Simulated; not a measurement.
# Sn2S6Li4, PBE: a self-consistent calculation at fixed positions

Program: an electronic-structure code (development build), plane waves with its own PAW datasets. The cell is a known structure type with other elements put in, at an estimated volume. It was generated, and needn't be a real material.

## Input

Lengths are in Å, energies in eV and positions fractional. Keys for the starting density, mixing and convergence are left out.

```yaml
crystal:
  lattice:
    - [0.0, 6.934447, 0.0]
    - [6.018628, -3.467224, 0.0]
    - [3.842059, 0.0, -6.404393]
  atoms:
    - { symbol: Sn, position: [0.15932, 0.4856, 0.8429] }
    - { symbol: Sn, position: [0.32628, 0.4856, 0.3429] }
    - { symbol: S, position: [0.18079, 0.20634, 0.7315] }
    - { symbol: S, position: [0.02555, 0.20634, 0.2315] }
    - { symbol: S, position: [0.53428, 0.86988, 0.7212] }
    - { symbol: S, position: [0.3356, 0.86988, 0.2212] }
    - { symbol: S, position: [0.85252, 0.53364, 0.7492] }
    - { symbol: S, position: [0.68112, 0.53364, 0.2492] }
    - { symbol: Li, position: [0.496, 0.122, 0.84] }
    - { symbol: Li, position: [0.626, 0.122, 0.34] }
    - { symbol: Li, position: [0.783, 0.744, 0.897] }
    - { symbol: Li, position: [0.961, 0.744, 0.397] }
kpoints:
  mp_grid: { grid: [3, 4, 3], shift: [0.0, 0.0, 0.5] }
magnetization:
  spin_polarized: false
scf:
  occupations: { method: fermi_dirac }
  lower_state_search: "off"
hamiltonian:
  pseudopotentials: { kind: paw }
  xc: pbe
basis:
  ecutwfc: 420
```

## Result

- Free energy: -18290.4838 eV per cell, -1524.2070 eV per atom (its zero depends on the PAW datasets)
- Energy extrapolated to zero smearing: -18290.4838 eV per cell
- Valence electrons: 76
- k-points at the start of the run: 19
- Spin: not polarised

Electrons near each atom are the smooth valence density's integral over a sphere (radii in Å: Sn 1.40, S 1.32, Li 1.40). The spheres may overlap, only waves up to 11 Å⁻¹ are summed, and the values aren't ionic charges.

| Atom | Electrons |
|---|---|
| Sn 1 | 12.33 |
| Sn 2 | 12.33 |
| S 3 | 5.32 |
| S 4 | 5.32 |
| S 5 | 5.36 |
| S 6 | 5.36 |
| S 7 | 5.39 |
| S 8 | 5.39 |
| Li 9 | 2.80 |
| Li 10 | 2.80 |
| Li 11 | 2.93 |
| Li 12 | 2.93 |

Long-wave Fourier components of the smooth valence density, as its integral over the cell times exp(-iG·r), in electrons:

| h k l | d, Å | Re | Im |
|---|---|---|---|
| 1 0 0 | 5.756 | -0.05 | -15.2 |
| 1 -1 0 | 5.756 | -0.05 | 15.2 |
| 0 1 0 | 5.161 | -19.2 | -0.55 |
| 1 0 1 | 5.064 | 3.91 | 7.86 |
| 1 -1 -1 | 5.064 | -3.91 | 7.86 |
| 1 0 -1 | 3.776 | 4.93 | -6.22 |
| 1 -1 1 | 3.776 | -4.93 | -6.22 |
| 0 1 2 | 3.706 | 7.10 | -13.5 |
| 1 1 1 | 3.472 | -6.76 | -21.9 |
| 1 -2 -1 | 3.472 | 6.76 | -21.9 |
| 2 -1 0 | 3.467 | 22.4 | 0.00 |
| 1 0 2 | 3.218 | 9.98 | 6.09 |
| 1 -1 -2 | 3.218 | 9.98 | -6.09 |
| 0 0 2 | 3.202 | -24.5 | 19.3 |

This state isn't known to be the ground state.
